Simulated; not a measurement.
# Ni4Hf2, PBE: a self-consistent calculation at fixed positions

Program: an electronic-structure code (development build), plane waves with its own PAW datasets. The cell is strained, with displaced atoms. It was generated, and needn't be a real material.

## Input

Lengths are in Å, energies in eV and positions fractional. Keys for the starting density, mixing and convergence are left out.

```yaml
crystal:
  lattice:
    - [-0.046557, 3.391849, 3.342167]
    - [3.481482, -0.07182, 3.367429]
    - [3.453699, 3.389329, -0.044037]
  atoms:
    - { symbol: Ni, position: [0.623741, 0.54829, 0.706502] }
    - { symbol: Ni, position: [0.061467, 0.663651, 0.657972] }
    - { symbol: Ni, position: [0.565014, 0.708148, 0.079952] }
    - { symbol: Ni, position: [0.585309, 0.158408, 0.625764] }
    - { symbol: Hf, position: [0.988998, 0.994588, 0.980557] }
    - { symbol: Hf, position: [0.180624, 0.272716, 0.260986] }
kpoints:
  mp_grid: { grid: [5, 5, 5], shift: [0.0, 0.5, 0.5] }
magnetization:
  spin_polarized: false
scf:
  occupations: { method: fermi_dirac, width: 0.0977 }
  lower_state_search: "off"
hamiltonian:
  pseudopotentials: { kind: paw }
  xc: pbe
basis:
  ecutwfc: 420
```

## Result

- Free energy: -54802.7819 eV per cell, -9133.7970 eV per atom (its zero depends on the PAW datasets)
- Energy extrapolated to zero smearing: -54802.7180 eV per cell
- Valence electrons: 124
- k-points at the start of the run: 63
- Spin: not polarised

Electrons near each atom are the smooth valence density's integral over a sphere (radii in Å: Ni 1.38, Hf 1.40). The spheres may overlap, only waves up to 11 Å⁻¹ are summed, and the values aren't ionic charges.

| Atom | Electrons |
|---|---|
| Ni 1 | 18.28 |
| Ni 2 | 18.14 |
| Ni 3 | 18.26 |
| Ni 4 | 18.15 |
| Hf 5 | 24.27 |
| Hf 6 | 24.14 |

Long-wave Fourier components of the smooth valence density, as its integral over the cell times exp(-iG·r), in electrons:

| h k l | d, Å | Re | Im |
|---|---|---|---|
| 0 1 0 | 4.009 | -0.66 | 0.11 |
| 1 0 0 | 3.969 | 4.98 | 1.79 |
| 0 0 1 | 3.967 | 8.94 | 13.2 |
| 1 1 1 | 3.899 | -4.64 | 1.30 |
| 0 1 1 | 3.490 | 0.00 | 7.69 |
| 1 0 1 | 3.425 | -14.2 | -4.23 |
| 1 1 0 | 3.376 | 2.62 | -1.83 |
| 1 -1 0 | 2.471 | 25.2 | -0.03 |
| 1 0 -1 | 2.434 | 27.9 | 7.33 |
| 0 1 -1 | 2.429 | 27.8 | 18.5 |
| 1 2 1 | 2.420 | 28.9 | -6.33 |
| 1 1 2 | 2.419 | 30.6 | 5.80 |
| 2 1 1 | 2.380 | 24.0 | 18.4 |
| 0 2 1 | 2.108 | 30.8 | 29.4 |

This state isn't known to be the ground state.
